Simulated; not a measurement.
# Sr16O16, LDA +U: a self-consistent calculation at fixed positions

Program: an electronic-structure code (development build), plane waves with its own PAW datasets. The cell is a crystal's, with a point defect. It was generated, and needn't be a real material.

## Input

Lengths are in Å, energies in eV and positions fractional. Keys for the starting density, mixing and convergence are left out.

```yaml
crystal:
  lattice:
    - [-5.15136587, 5.15136587, 5.15136587]
    - [5.15136587, -5.15136587, 5.15136587]
    - [5.15136587, 5.15136587, -5.15136587]
  atoms:
    - { symbol: Sr, position: [0.989083605, 0.989083605, 0.0] }
    - { symbol: Sr, position: [0.989083605, 0.25, 0.739083605] }
    - { symbol: Sr, position: [0.0, 0.5, 0.5] }
    - { symbol: Sr, position: [0.0, 0.75, 0.25] }
    - { symbol: Sr, position: [0.25, 0.989083605, 0.739083605] }
    - { symbol: Sr, position: [0.25, 0.25, 0.5] }
    - { symbol: Sr, position: [0.25, 0.510916395, 0.260916395] }
    - { symbol: Sr, position: [0.25, 0.75, 0.0] }
    - { symbol: Sr, position: [0.5, 0.0, 0.5] }
    - { symbol: Sr, position: [0.510916395, 0.25, 0.260916395] }
    - { symbol: Sr, position: [0.510916395, 0.510916395, 0.0] }
    - { symbol: Sr, position: [0.5, 0.75, 0.75] }
    - { symbol: Sr, position: [0.75, 0.0, 0.25] }
    - { symbol: Sr, position: [0.75, 0.25, 0.0] }
    - { symbol: Sr, position: [0.75, 0.5, 0.75] }
    - { symbol: Sr, position: [0.75, 0.75, 0.5] }
    - { symbol: O, position: [0.5, 0.5, 0.5] }
    - { symbol: O, position: [0.5, 0.75, 0.25] }
    - { symbol: O, position: [0.5, 0.0, 0.0] }
    - { symbol: O, position: [0.5, 0.25, 0.75] }
    - { symbol: O, position: [0.75, 0.5, 0.25] }
    - { symbol: O, position: [0.75, 0.75, 0.0] }
    - { symbol: O, position: [0.75, 0.0, 0.75] }
    - { symbol: O, position: [0.75, 0.25, 0.5] }
    - { symbol: O, position: [0.0, 0.5, 0.0] }
    - { symbol: O, position: [0.0, 0.75, 0.75] }
    - { symbol: O, position: [0.0, 0.0, 0.5] }
    - { symbol: O, position: [0.0, 0.25, 0.25] }
    - { symbol: O, position: [0.25, 0.5, 0.75] }
    - { symbol: O, position: [0.25, 0.75, 0.5] }
    - { symbol: O, position: [0.25, 0.0, 0.25] }
    - { symbol: O, position: [0.25, 0.25, 0.0], spin: 1.0 }
kpoints:
  mp_grid: { grid: [3, 3, 3], shift: [0.5, 0.5, 0.5] }
magnetization:
  spin_polarized: true
scf:
  occupations: { method: fermi_dirac, width: 0.0232 }
hamiltonian:
  pseudopotentials: { kind: paw }
  xc: lda
  hubbard:
    projectors: all-electron-ortho-atomic
    sites: [{ species: O, l: p, u_eff: 5.8 }]
basis:
  ecutwfc: 420
total_charge: 1
```

## Result

- Free energy: -64029.7930 eV per cell, -2000.9310 eV per atom (its zero depends on the PAW datasets)
- Energy extrapolated to zero smearing: -64029.7930 eV per cell
- Valence electrons: 255
- k-points at the start of the run: 14 (the crystal's symmetry wasn't imposed)
- Spin: collinear

Electrons near each atom are the smooth valence density's integral over a sphere (radii in Å: Sr 1.40, O 0.95). The spheres may overlap, only waves up to 11 Å⁻¹ are summed, and the values aren't ionic charges. The spin moments are the program's own, from other spheres that don't overlap.

| Atom | Electrons | Spin moment, μB |
|---|---|---|
| Sr 1 | 8.10 | 0.00 |
| Sr 2 | 8.10 | 0.00 |
| Sr 3 | 8.11 | 0.00 |
| Sr 4 | 8.11 | 0.00 |
| Sr 5 | 8.10 | 0.00 |
| Sr 6 | 8.10 | 0.00 |
| Sr 7 | 8.10 | 0.00 |
| Sr 8 | 8.11 | 0.00 |
| Sr 9 | 8.11 | 0.00 |
| Sr 10 | 8.10 | 0.00 |
| Sr 11 | 8.10 | 0.00 |
| Sr 12 | 8.11 | 0.00 |
| Sr 13 | 8.11 | 0.00 |
| Sr 14 | 8.10 | 0.00 |
| Sr 15 | 8.11 | 0.00 |
| Sr 16 | 8.10 | 0.00 |
| O 17 | 5.67 | 0.00 |
| O 18 | 5.67 | 0.00 |
| O 19 | 5.67 | 0.00 |
| O 20 | 5.67 | 0.00 |
| O 21 | 5.67 | 0.00 |
| O 22 | 5.69 | 0.01 |
| O 23 | 5.67 | 0.00 |
| O 24 | 5.69 | 0.01 |
| O 25 | 5.67 | 0.00 |
| O 26 | 5.67 | 0.00 |
| O 27 | 5.67 | 0.00 |
| O 28 | 5.67 | 0.00 |
| O 29 | 5.67 | 0.00 |
| O 30 | 5.69 | 0.01 |
| O 31 | 5.67 | 0.00 |
| O 32 | 5.41 | 0.90 |

Long-wave Fourier components of the smooth valence density, as its integral over the cell times exp(-iG·r), in electrons:

| h k l | d, Å | Re | Im |
|---|---|---|---|
| 0 0 1 | 7.285 | -2.58 | 0.00 |
| 0 1 0 | 7.285 | 0.00 | 2.54 |
| 0 1 -1 | 7.285 | 0.00 | 2.54 |
| 1 0 0 | 7.285 | 0.00 | 2.58 |
| 1 0 -1 | 7.285 | 0.00 | 2.58 |
| 1 -1 0 | 7.285 | -2.54 | 0.00 |
| 1 1 -1 | 5.151 | 0.33 | 0.00 |
| 1 -1 1 | 5.151 | -0.33 | 0.00 |
| 1 -1 -1 | 5.151 | -0.33 | 0.00 |
| 0 1 1 | 4.206 | 0.00 | 1.96 |
| 0 1 -2 | 4.206 | 0.00 | 1.96 |
| 0 2 -1 | 4.206 | 1.85 | 0.00 |
| 1 0 1 | 4.206 | 0.00 | 1.99 |
| 1 0 -2 | 4.206 | 0.00 | 1.99 |

This state isn't known to be the ground state.
